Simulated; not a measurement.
# Ba2VN2, a composed functional: a self-consistent calculation at fixed positions

Program: an electronic-structure code (development build), plane waves with its own PAW datasets. The cell is a known structure type with other elements put in, at an estimated volume. It was generated, and needn't be a real material.

## Input

Lengths are in Å, energies in eV and positions fractional. Keys for the starting density, mixing and convergence are left out.

```yaml
crystal:
  lattice:
    - [0.0, 4.115687, 0.0]
    - [4.115687, 0.0, 0.0]
    - [2.057843, 2.057843, -6.470411]
  atoms:
    - { symbol: Ba, position: [0.3443, 0.3443, 0.3114] }
    - { symbol: Ba, position: [0.6557, 0.6557, 0.6886] }
    - { symbol: V, position: [0.0, 0.0, 0.0], spin: 2.0 }
    - { symbol: "N", position: [0.1411, 0.1411, 0.7178] }
    - { symbol: "N", position: [0.8589, 0.8589, 0.2822] }
kpoints:
  mp_grid: { grid: [3, 3, 2], shift: [0, 0, 0] }
magnetization:
  spin_polarized: true
scf:
  occupations: { method: fermi_dirac, width: 0.0475 }
hamiltonian:
  pseudopotentials: { kind: paw }
  xc:
    exchange: hjs_pbesol
    correlation: pbesol
    exx: { coeff: 0.187, omega: 0.27 }
basis:
  ecutwfc: 420
```

## Result

The hybrid ran on the mesh above. Its free energy and density were then corrected to a 5×5×3 mesh, by adding the change that a PBEsol run showed between the two meshes.

- Free energy: -15419.1374 eV per cell, -3083.8275 eV per atom (its zero depends on the PAW datasets)
- Valence electrons: 43
- k-points at the start of the run: 8
- Spin: collinear
- Total spin moment of the cell: about 1.3 μB

Electrons near each atom are the smooth valence density's integral over a sphere (radii in Å: Ba 1.40, V 1.40, N 1.02). The spheres may overlap, only waves up to 11 Å⁻¹ are summed, and the values aren't ionic charges. The spin moments are the program's own, from other spheres that don't overlap.

| Atom | Electrons | Spin moment, μB |
|---|---|---|
| Ba 1 | 7.43 | 0.01 |
| Ba 2 | 7.43 | 0.01 |
| V 3 | 12.71 | 0.84 |
| N 4 | 4.82 | -0.07 |
| N 5 | 4.82 | -0.07 |

Long-wave Fourier components of the smooth valence density, as its integral over the cell times exp(-iG·r), in electrons:

| h k l | d, Å | Re | Im |
|---|---|---|---|
| 0 0 1 | 6.470 | 3.95 | 0.00 |
| 0 1 0 | 3.922 | 9.29 | 0.00 |
| 0 1 1 | 3.922 | 9.29 | 0.00 |
| 1 0 0 | 3.922 | 9.29 | 0.00 |
| 1 0 1 | 3.922 | 9.29 | 0.00 |
| 0 0 2 | 3.235 | -4.00 | 0.00 |
| 0 1 2 | 2.978 | 8.64 | 0.00 |
| 0 1 -1 | 2.978 | 8.63 | 0.00 |
| 1 0 2 | 2.978 | 8.64 | 0.00 |
| 1 0 -1 | 2.978 | 8.63 | 0.00 |
| 1 -1 0 | 2.910 | 21.4 | 0.00 |
| 1 1 1 | 2.910 | 21.4 | 0.00 |
| 1 -1 1 | 2.654 | 4.11 | 0.00 |
| 1 -1 -1 | 2.654 | 4.11 | 0.00 |

A later search on this cell and these settings reached a lower state, so the state above isn't the ground state.
